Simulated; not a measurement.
# Ga16N15C, r2SCAN: a self-consistent calculation at fixed positions

Program: an electronic-structure code (development build), plane waves with its own PAW datasets. The cell is a crystal's, with a point defect. It was generated, and needn't be a real material.

## Input

Lengths are in Å, energies in eV and positions fractional. Keys for the starting density, mixing and convergence are left out.

```yaml
crystal:
  lattice:
    - [6.42778628, 0.0, 0.0]
    - [-3.21389314, 5.56662621, 0.0]
    - [0.0, 0.0, 10.38087485]
  atoms:
    - { symbol: Ga, position: [0.166666667, 0.833333333, 0.0] }
    - { symbol: Ga, position: [0.166666667, 0.833333333, 0.5] }
    - { symbol: Ga, position: [0.179970514, 0.339985257, 0.002414648] }
    - { symbol: Ga, position: [0.166666667, 0.333333333, 0.5] }
    - { symbol: Ga, position: [0.660014743, 0.820029486, 0.002414648] }
    - { symbol: Ga, position: [0.666666667, 0.833333333, 0.5] }
    - { symbol: Ga, position: [0.660014743, 0.339985257, 0.002414648] }
    - { symbol: Ga, position: [0.666666667, 0.333333333, 0.5] }
    - { symbol: Ga, position: [0.333333333, 0.666666667, 0.25] }
    - { symbol: Ga, position: [0.333333333, 0.666666667, 0.75] }
    - { symbol: Ga, position: [0.333333333, 0.166666667, 0.25] }
    - { symbol: Ga, position: [0.333333333, 0.166666667, 0.75] }
    - { symbol: Ga, position: [0.833333333, 0.666666667, 0.25] }
    - { symbol: Ga, position: [0.833333333, 0.666666667, 0.75] }
    - { symbol: Ga, position: [0.833333333, 0.166666667, 0.25] }
    - { symbol: Ga, position: [0.833333333, 0.166666667, 0.742468399] }
    - { symbol: "N", position: [0.166666667, 0.833333333, 0.1895] }
    - { symbol: "N", position: [0.166666667, 0.833333333, 0.6895] }
    - { symbol: "N", position: [0.166666667, 0.333333333, 0.1895] }
    - { symbol: "N", position: [0.166666667, 0.333333333, 0.6895] }
    - { symbol: "N", position: [0.666666667, 0.833333333, 0.1895] }
    - { symbol: "N", position: [0.666666667, 0.833333333, 0.6895] }
    - { symbol: "N", position: [0.666666667, 0.333333333, 0.1895] }
    - { symbol: "N", position: [0.666666667, 0.333333333, 0.6895] }
    - { symbol: "N", position: [0.333333333, 0.666666667, 0.4395] }
    - { symbol: "N", position: [0.333333333, 0.666666667, 0.9395] }
    - { symbol: "N", position: [0.333333333, 0.166666667, 0.4395] }
    - { symbol: "N", position: [0.333333333, 0.166666667, 0.9395] }
    - { symbol: "N", position: [0.833333333, 0.666666667, 0.4395] }
    - { symbol: "N", position: [0.833333333, 0.666666667, 0.9395] }
    - { symbol: "N", position: [0.833333333, 0.166666667, 0.4395] }
    - { symbol: C, position: [0.833333333, 0.166666667, 0.9395], spin: 1.0 }
kpoints:
  mp_grid: { grid: [3, 3, 2], shift: [0.0, 0.0, 0.5] }
magnetization:
  spin_polarized: true
scf:
  occupations: { method: fermi_dirac, width: 0.0109 }
hamiltonian:
  pseudopotentials: { kind: paw }
  xc: r2scan
basis:
  ecutwfc: 500
```

## Result

- Free energy: -66685.0159 eV per cell, -2083.9067 eV per atom (its zero depends on the PAW datasets)
- Energy extrapolated to zero smearing: -66685.0151 eV per cell
- Valence electrons: 287
- k-points at the start of the run: 4
- Spin: collinear

Electrons near each atom are the smooth valence density's integral over a sphere (radii in Å: Ga 1.40, N 1.02, C 1.06). The spheres may overlap, only waves up to 11 Å⁻¹ are summed, and the values aren't ionic charges. The spin moments are the program's own, from other spheres that don't overlap.

| Atom | Electrons | Spin moment, μB |
|---|---|---|
| Ga 1 | 12.86 | 0.00 |
| Ga 2 | 12.89 | 0.00 |
| Ga 3 | 12.93 | 0.01 |
| Ga 4 | 12.89 | 0.00 |
| Ga 5 | 12.93 | 0.01 |
| Ga 6 | 12.89 | 0.00 |
| Ga 7 | 12.93 | 0.01 |
| Ga 8 | 12.89 | 0.00 |
| Ga 9 | 12.89 | 0.00 |
| Ga 10 | 12.88 | 0.00 |
| Ga 11 | 12.89 | 0.00 |
| Ga 12 | 12.88 | 0.00 |
| Ga 13 | 12.89 | 0.00 |
| Ga 14 | 12.88 | 0.00 |
| Ga 15 | 12.86 | 0.00 |
| Ga 16 | 12.96 | 0.00 |
| N 17 | 5.02 | 0.00 |
| N 18 | 5.02 | 0.00 |
| N 19 | 5.03 | 0.01 |
| N 20 | 5.03 | 0.01 |
| N 21 | 5.03 | 0.01 |
| N 22 | 5.03 | 0.01 |
| N 23 | 5.03 | 0.01 |
| N 24 | 5.03 | 0.01 |
| N 25 | 5.02 | 0.00 |
| N 26 | 5.03 | 0.07 |
| N 27 | 5.02 | 0.00 |
| N 28 | 5.03 | 0.07 |
| N 29 | 5.02 | 0.00 |
| N 30 | 5.03 | 0.07 |
| N 31 | 5.02 | 0.00 |
| C 32 | 3.77 | 0.31 |

Long-wave Fourier components of the smooth valence density, as its integral over the cell times exp(-iG·r), in electrons:

| h k l | d, Å | Re | Im |
|---|---|---|---|
| 0 0 1 | 10.381 | -1.52 | -0.94 |
| 0 1 0 | 5.567 | -2.12 | 1.73 |
| 1 0 0 | 5.567 | -2.12 | -1.73 |
| 1 -1 0 | 5.567 | 2.12 | -1.73 |
| 0 0 2 | 5.190 | -0.71 | -2.76 |
| 1 0 1 | 4.906 | -1.85 | -2.17 |
| 1 0 -1 | 4.906 | -2.70 | -2.03 |
| 1 -1 1 | 4.906 | 2.70 | -2.03 |
| 1 -1 -1 | 4.906 | 1.85 | -2.17 |
| 0 1 1 | 4.906 | -2.70 | 2.03 |
| 0 1 -1 | 4.906 | -1.85 | 2.17 |
| 0 1 2 | 3.796 | -3.44 | 0.81 |
| 0 1 -2 | 3.796 | -0.14 | 2.05 |
| 1 0 2 | 3.796 | -0.14 | -2.05 |

This state isn't known to be the ground state.
